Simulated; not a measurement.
# Ir7Zr4, r2SCAN: a self-consistent calculation at fixed positions

Program: an electronic-structure code (development build), plane waves with its own PAW datasets. The system is an isolated atom, molecule or cluster in a periodic box.

## Input

Lengths are in Å, energies in eV and positions fractional. Keys for the starting density, mixing and convergence are left out.

```yaml
crystal:
  lattice:
    - [11.459358, 0.0, 0.0]
    - [0.0, 11.459358, 0.0]
    - [0.0, 0.0, 11.459358]
  atoms:
    - { symbol: Ir, position: [0.5, 0.5, 0.5] }
    - { symbol: Zr, position: [0.672641442, 0.5, 0.327358558] }
    - { symbol: Zr, position: [0.327358558, 0.5, 0.327358558] }
    - { symbol: Ir, position: [0.327358558, 0.327358558, 0.5] }
    - { symbol: Zr, position: [0.672641442, 0.5, 0.672641442] }
    - { symbol: Ir, position: [0.5, 0.327358558, 0.327358558] }
    - { symbol: Ir, position: [0.672641442, 0.672641442, 0.5] }
    - { symbol: Zr, position: [0.327358558, 0.5, 0.672641442] }
    - { symbol: Ir, position: [0.5, 0.327358558, 0.672641442] }
    - { symbol: Ir, position: [0.327358558, 0.672641442, 0.5] }
    - { symbol: Ir, position: [0.672641442, 0.327358558, 0.5] }
kpoints:
  mp_grid: { grid: [1, 1, 1], shift: [0.0, 0.0, 0.0] }
magnetization:
  spin_polarized: false
scf:
  occupations: { method: fermi_dirac }
  lower_state_search: "off"
hamiltonian:
  pseudopotentials: { kind: paw }
  xc: r2scan
basis:
  ecutwfc: 500
```

## Result

- Free energy: -100397.4965 eV per cell, -9127.0451 eV per atom (its zero depends on the PAW datasets)
- Energy extrapolated to zero smearing: -100397.2104 eV per cell
- Valence electrons: 167
- k-points at the start of the run: 1
- Spin: not polarised

Electrons near each atom are the smooth valence density's integral over a sphere (radii in Å: Ir 1.40, Zr 1.40). The spheres may overlap, only waves up to 11 Å⁻¹ are summed, and the values aren't ionic charges.

| Atom | Electrons |
|---|---|
| Ir 1 | 15.95 |
| Zr 2 | 9.85 |
| Zr 3 | 9.85 |
| Ir 4 | 15.75 |
| Zr 5 | 9.85 |
| Ir 6 | 15.76 |
| Ir 7 | 15.72 |
| Zr 8 | 9.85 |
| Ir 9 | 15.76 |
| Ir 10 | 15.72 |
| Ir 11 | 15.75 |

Long-wave Fourier components of the smooth valence density, as its integral over the cell times exp(-iG·r), in electrons:

| h k l | d, Å | Re | Im |
|---|---|---|---|
| 0 0 1 | 11.459 | -119 | 0.00 |
| 0 1 0 | 11.459 | -107 | -29.2 |
| 1 0 0 | 11.459 | -101 | 0.00 |
| 0 1 1 | 8.103 | 72.5 | 12.9 |
| 0 1 -1 | 8.103 | 72.5 | 12.9 |
| 1 0 1 | 8.103 | 69.0 | 0.00 |
| 1 0 -1 | 8.103 | 69.0 | 0.00 |
| 1 1 0 | 8.103 | 64.3 | 27.8 |
| 1 -1 0 | 8.103 | 64.3 | -27.8 |
| 1 1 1 | 6.616 | -43.7 | -12.3 |
| 1 1 -1 | 6.616 | -43.7 | -12.3 |
| 1 -1 1 | 6.616 | -43.7 | 12.3 |
| 1 -1 -1 | 6.616 | -43.7 | 12.3 |
| 0 0 2 | 5.730 | 36.2 | 0.00 |

This state isn't known to be the ground state.
